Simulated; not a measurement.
# Sr2O3Co, a composed functional: a self-consistent calculation at fixed positions

Program: an electronic-structure code (development build), plane waves with its own PAW datasets. The cell is disordered. It was generated, and needn't be a real material.

## Input

Lengths are in Å, energies in eV and positions fractional. Keys for the starting density, mixing and convergence are left out.

```yaml
crystal:
  lattice:
    - [4.355126, 0.594376, -1.074418]
    - [-0.066098, 5.83774, 0.429592]
    - [-0.013359, -0.209602, 5.823051]
  atoms:
    - { symbol: Sr, position: [0.785469, 0.670791, 0.892647] }
    - { symbol: Sr, position: [0.466151, 0.36566, 0.345015] }
    - { symbol: O, position: [0.816984, 0.157473, 0.95959] }
    - { symbol: O, position: [0.514821, 0.86542, 0.291177] }
    - { symbol: Co, position: [0.043401, 0.952848, 0.418386] }
    - { symbol: O, position: [0.36798, 0.056672, 0.962791] }
kpoints:
  mp_grid: { grid: [4, 3, 3], shift: [0.0, 0.0, 0.5] }
magnetization:
  spin_polarized: false
scf:
  occupations: { method: fermi_dirac }
  lower_state_search: "off"
hamiltonian:
  pseudopotentials: { kind: paw }
  xc: { exchange: slater, correlation: pbe }
basis:
  ecutwfc: 420
```

## Result

- Free energy: -13467.8434 eV per cell, -2244.6406 eV per atom (its zero depends on the PAW datasets)
- Energy extrapolated to zero smearing: -13467.6702 eV per cell
- Valence electrons: 55
- k-points at the start of the run: 19
- Spin: not polarised

Electrons near each atom are the smooth valence density's integral over a sphere (radii in Å: Sr 1.40, O 0.95, Co 1.39). The spheres may overlap, only waves up to 11 Å⁻¹ are summed, and the values aren't ionic charges.

| Atom | Electrons |
|---|---|
| Sr 1 | 7.90 |
| Sr 2 | 7.92 |
| O 3 | 5.22 |
| O 4 | 5.26 |
| Co 5 | 15.84 |
| O 6 | 5.17 |

Long-wave Fourier components of the smooth valence density, as its integral over the cell times exp(-iG·r), in electrons:

| h k l | d, Å | Re | Im |
|---|---|---|---|
| 0 1 0 | 5.811 | 18.3 | 3.02 |
| 0 0 1 | 5.638 | -2.38 | -11.7 |
| 1 0 0 | 4.359 | 2.53 | 2.47 |
| 0 1 1 | 4.184 | -5.23 | -10.3 |
| 1 0 -1 | 3.959 | -1.13 | 5.71 |
| 0 1 -1 | 3.921 | -5.43 | 2.56 |
| 1 1 0 | 3.698 | 7.94 | -1.17 |
| 1 1 -1 | 3.366 | -17.5 | 3.71 |
| 1 -1 0 | 3.308 | 12.0 | -10.0 |
| 1 -1 -1 | 3.185 | -11.9 | 8.54 |
| 1 0 1 | 3.095 | -12.5 | 10.5 |
| 0 2 0 | 2.905 | 7.98 | 5.11 |
| 1 1 1 | 2.875 | -12.4 | -11.1 |
| 0 0 2 | 2.819 | 9.26 | 24.5 |

This state isn't known to be the ground state.
